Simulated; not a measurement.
# Ge2Zr2F12, PBE: a self-consistent calculation at fixed positions

Program: an electronic-structure code (development build), plane waves with its own PAW datasets. The cell is a known structure type with other elements put in, then strained and with its atoms displaced. It was generated, and needn't be a real material.

## Input

Lengths are in Å, energies in eV and positions fractional. Keys for the starting density, mixing and convergence are left out.

```yaml
crystal:
  lattice:
    - [6.614166, -9.3e-05, 0.00131]
    - [-7.4e-05, 5.250679, -0.001642]
    - [-2.870611, -0.001953, 6.374272]
  atoms:
    - { symbol: Ge, position: [0.766437, 0.023178, 0.267061] }
    - { symbol: Ge, position: [0.235765, 0.954317, 0.765494] }
    - { symbol: Zr, position: [0.747505, 0.473734, 0.772435] }
    - { symbol: Zr, position: [0.236807, 0.503247, 0.227146] }
    - { symbol: F, position: [0.65474, 0.186918, 0.914553] }
    - { symbol: F, position: [0.816202, 0.208102, 0.572923] }
    - { symbol: F, position: [0.312511, 0.78428, 0.079909] }
    - { symbol: F, position: [0.202743, 0.806656, 0.408639] }
    - { symbol: F, position: [0.896762, 0.71436, 0.022219] }
    - { symbol: F, position: [0.583762, 0.696225, 0.468447] }
    - { symbol: F, position: [0.078645, 0.313238, 0.951617] }
    - { symbol: F, position: [0.406046, 0.341184, 0.520921] }
    - { symbol: F, position: [0.536169, 0.685638, 0.81869] }
    - { symbol: F, position: [0.023699, 0.671789, 0.704288] }
    - { symbol: F, position: [0.486095, 0.314223, 0.181157] }
    - { symbol: F, position: [0.979588, 0.301792, 0.281397] }
kpoints:
  mp_grid: { grid: [3, 4, 3], shift: [0.0, 0.5, 0.5] }
magnetization:
  spin_polarized: false
scf:
  occupations: { method: fermi_dirac }
  lower_state_search: "off"
hamiltonian:
  pseudopotentials: { kind: paw }
  xc: pbe
basis:
  ecutwfc: 420
```

## Result

- Free energy: -26672.5407 eV per cell, -1667.0338 eV per atom (its zero depends on the PAW datasets)
- Energy extrapolated to zero smearing: -26672.5407 eV per cell
- Valence electrons: 136
- k-points at the start of the run: 18
- Spin: not polarised

Electrons near each atom are the smooth valence density's integral over a sphere (radii in Å: Ge 1.40, Zr 1.40, F 0.96). The spheres may overlap, only waves up to 11 Å⁻¹ are summed, and the values aren't ionic charges.

| Atom | Electrons |
|---|---|
| Ge 1 | 12.31 |
| Ge 2 | 12.35 |
| Zr 3 | 10.24 |
| Zr 4 | 10.26 |
| F 5 | 6.71 |
| F 6 | 6.70 |
| F 7 | 6.74 |
| F 8 | 6.68 |
| F 9 | 6.74 |
| F 10 | 6.69 |
| F 11 | 6.77 |
| F 12 | 6.74 |
| F 13 | 6.76 |
| F 14 | 6.70 |
| F 15 | 6.71 |
| F 16 | 6.73 |

Long-wave Fourier components of the smooth valence density, as its integral over the cell times exp(-iG·r), in electrons:

| h k l | d, Å | Re | Im |
|---|---|---|---|
| 0 0 1 | 6.375 | 4.64 | 0.00 |
| 1 0 0 | 6.031 | 1.12 | 0.40 |
| 1 0 -1 | 5.703 | 7.52 | -1.14 |
| 0 1 0 | 5.251 | -6.72 | 1.18 |
| 0 1 -1 | 4.054 | 6.93 | 2.20 |
| 0 1 1 | 4.052 | -9.81 | -0.81 |
| 1 -1 0 | 3.961 | -12.4 | 2.39 |
| 1 1 0 | 3.960 | 16.9 | 0.66 |
| 1 1 -1 | 3.863 | -38.2 | 0.47 |
| 1 -1 -1 | 3.862 | -37.0 | -1.51 |
| 1 0 1 | 3.690 | 1.94 | -1.19 |
| 1 0 -2 | 3.466 | -1.40 | 1.59 |
| 2 0 -1 | 3.299 | -8.86 | -4.03 |
| 0 0 2 | 3.187 | -15.9 | 6.31 |

This state isn't known to be the ground state.
